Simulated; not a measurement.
# Tl2Ba3Cl2S5, a composed functional: a self-consistent calculation at fixed positions

Program: an electronic-structure code (development build), plane waves with its own PAW datasets. The cell is a known structure type with other elements put in, then strained and with its atoms displaced. It was generated, and needn't be a real material.

## Input

Lengths are in Å, energies in eV and positions fractional. Keys for the starting density, mixing and convergence are left out.

```yaml
crystal:
  lattice:
    - [0.106752, 4.750343, 0.080781]
    - [4.755992, 0.106752, -0.127885]
    - [2.804261, 2.193005, -14.036498]
  atoms:
    - { symbol: Tl, position: [0.56855, 0.563205, 0.830719] }
    - { symbol: Tl, position: [0.418635, 0.425055, 0.162447] }
    - { symbol: Ba, position: [0.99186, 0.005242, 0.999926] }
    - { symbol: Ba, position: [0.167844, 0.173455, 0.677711] }
    - { symbol: Ba, position: [0.82578, 0.828067, 0.325804] }
    - { symbol: Cl, position: [0.715734, 0.707303, 0.577606] }
    - { symbol: Cl, position: [0.276655, 0.283055, 0.422912] }
    - { symbol: S, position: [0.501047, 0.487777, 0.998026] }
    - { symbol: S, position: [0.586895, 0.099593, 0.816345] }
    - { symbol: S, position: [0.093869, 0.590438, 0.820557] }
    - { symbol: S, position: [0.408505, 0.901785, 0.184125] }
    - { symbol: S, position: [0.90596, 0.403867, 0.18925] }
kpoints:
  mp_grid: { grid: [4, 4, 2], shift: [0.0, 0.5, 0.5] }
magnetization:
  spin_polarized: false
scf:
  occupations: { method: fermi_dirac }
  lower_state_search: "off"
hamiltonian:
  pseudopotentials: { kind: paw }
  xc: { exchange: r2scan, correlation: pbe }
basis:
  ecutwfc: 500
```

## Result

- Free energy: -47517.8112 eV per cell, -3959.8176 eV per atom (its zero depends on the PAW datasets)
- Energy extrapolated to zero smearing: -47517.7938 eV per cell
- Valence electrons: 100
- k-points at the start of the run: 16
- Spin: not polarised

Electrons near each atom are the smooth valence density's integral over a sphere (radii in Å: Tl 1.40, Ba 1.40, Cl 1.28, S 1.32). The spheres may overlap, only waves up to 11 Å⁻¹ are summed, and the values aren't ionic charges.

| Atom | Electrons |
|---|---|
| Tl 1 | 11.76 |
| Tl 2 | 11.69 |
| Ba 3 | 7.31 |
| Ba 4 | 7.33 |
| Ba 5 | 7.34 |
| Cl 6 | 6.21 |
| Cl 7 | 6.21 |
| S 8 | 5.68 |
| S 9 | 5.66 |
| S 10 | 5.64 |
| S 11 | 5.61 |
| S 12 | 5.60 |

Long-wave Fourier components of the smooth valence density, as its integral over the cell times exp(-iG·r), in electrons:

| h k l | d, Å | Re | Im |
|---|---|---|---|
| 0 0 1 | 13.991 | 16.7 | 0.29 |
| 0 0 2 | 6.996 | -14.4 | 0.32 |
| 0 1 1 | 4.723 | -9.57 | -1.65 |
| 1 0 0 | 4.705 | -12.0 | -0.38 |
| 0 0 3 | 4.664 | -14.9 | -0.66 |
| 1 0 1 | 4.651 | -10.6 | -1.04 |
| 0 1 0 | 4.639 | -12.9 | -1.46 |
| 0 1 2 | 4.327 | -0.90 | -0.06 |
| 1 0 -1 | 4.291 | -4.60 | 0.14 |
| 1 0 2 | 4.169 | -1.29 | 0.53 |
| 0 1 -1 | 4.140 | -4.71 | -0.24 |
| 0 1 3 | 3.722 | 10.1 | 0.17 |
| 1 0 -2 | 3.684 | 10.1 | -0.09 |
| 1 0 3 | 3.557 | 9.39 | 2.13 |

This state isn't known to be the ground state.
